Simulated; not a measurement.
# GaRu2V, PBE: a self-consistent calculation at fixed positions

Program: an electronic-structure code (development build), plane waves with its own PAW datasets. The cell is a known structure type with other elements put in, at an estimated volume. It was generated, and needn't be a real material.

## Input

Lengths are in Å, energies in eV and positions fractional. Keys for the starting density, mixing and convergence are left out.

```yaml
crystal:
  lattice:
    - [0.0, 3.043764, 3.043764]
    - [3.043764, 0.0, 3.043764]
    - [3.043764, 3.043764, 0.0]
  atoms:
    - { symbol: Ga, position: [0.0, 0.0, 0.0] }
    - { symbol: Ru, position: [0.25, 0.25, 0.25] }
    - { symbol: Ru, position: [0.75, 0.75, 0.75] }
    - { symbol: V, position: [0.5, 0.5, 0.5] }
kpoints:
  mp_grid: { grid: [5, 5, 5], shift: [0.0, 0.0, 0.0] }
magnetization:
  spin_polarized: false
scf:
  occupations: { method: fermi_dirac }
  lower_state_search: "off"
hamiltonian:
  pseudopotentials: { kind: paw }
  xc: pbe
basis:
  ecutwfc: 420
```

## Result

- Free energy: -18454.5877 eV per cell, -4613.6469 eV per atom (its zero depends on the PAW datasets)
- Energy extrapolated to zero smearing: -18454.5729 eV per cell
- Valence electrons: 58
- k-points at the start of the run: 10
- Spin: not polarised

Electrons near each atom are the smooth valence density's integral over a sphere (radii in Å: Ga 1.40, Ru 1.40, V 1.40). The spheres may overlap, only waves up to 11 Å⁻¹ are summed, and the values aren't ionic charges.

| Atom | Electrons |
|---|---|
| Ga 1 | 12.42 |
| Ru 2 | 15.30 |
| Ru 3 | 15.30 |
| V 4 | 12.35 |

Long-wave Fourier components of the smooth valence density, as the integral over the cell of the density times exp(-iG·r), in electrons:

| h k l | d, Å | Re | Im |
|---|---|---|---|
| 0 0 1 | 3.515 | 0.62 | 0.00 |
| 0 1 0 | 3.515 | 0.62 | 0.00 |
| 1 0 0 | 3.515 | 0.62 | 0.00 |
| 1 1 1 | 3.515 | 0.62 | 0.00 |
| 0 1 1 | 3.044 | -2.04 | 0.00 |
| 1 0 1 | 3.044 | -2.04 | 0.00 |
| 1 1 0 | 3.044 | -2.04 | 0.00 |
| 0 1 -1 | 2.152 | 26.3 | 0.00 |
| 1 0 -1 | 2.152 | 26.3 | 0.00 |
| 1 1 2 | 2.152 | 26.3 | 0.00 |
| 1 2 1 | 2.152 | 26.3 | 0.00 |
| 1 -1 0 | 2.152 | 26.3 | 0.00 |
| 2 1 1 | 2.152 | 26.3 | 0.00 |
| 0 1 2 | 1.835 | 1.42 | 0.00 |

This state isn't known to be the ground state.
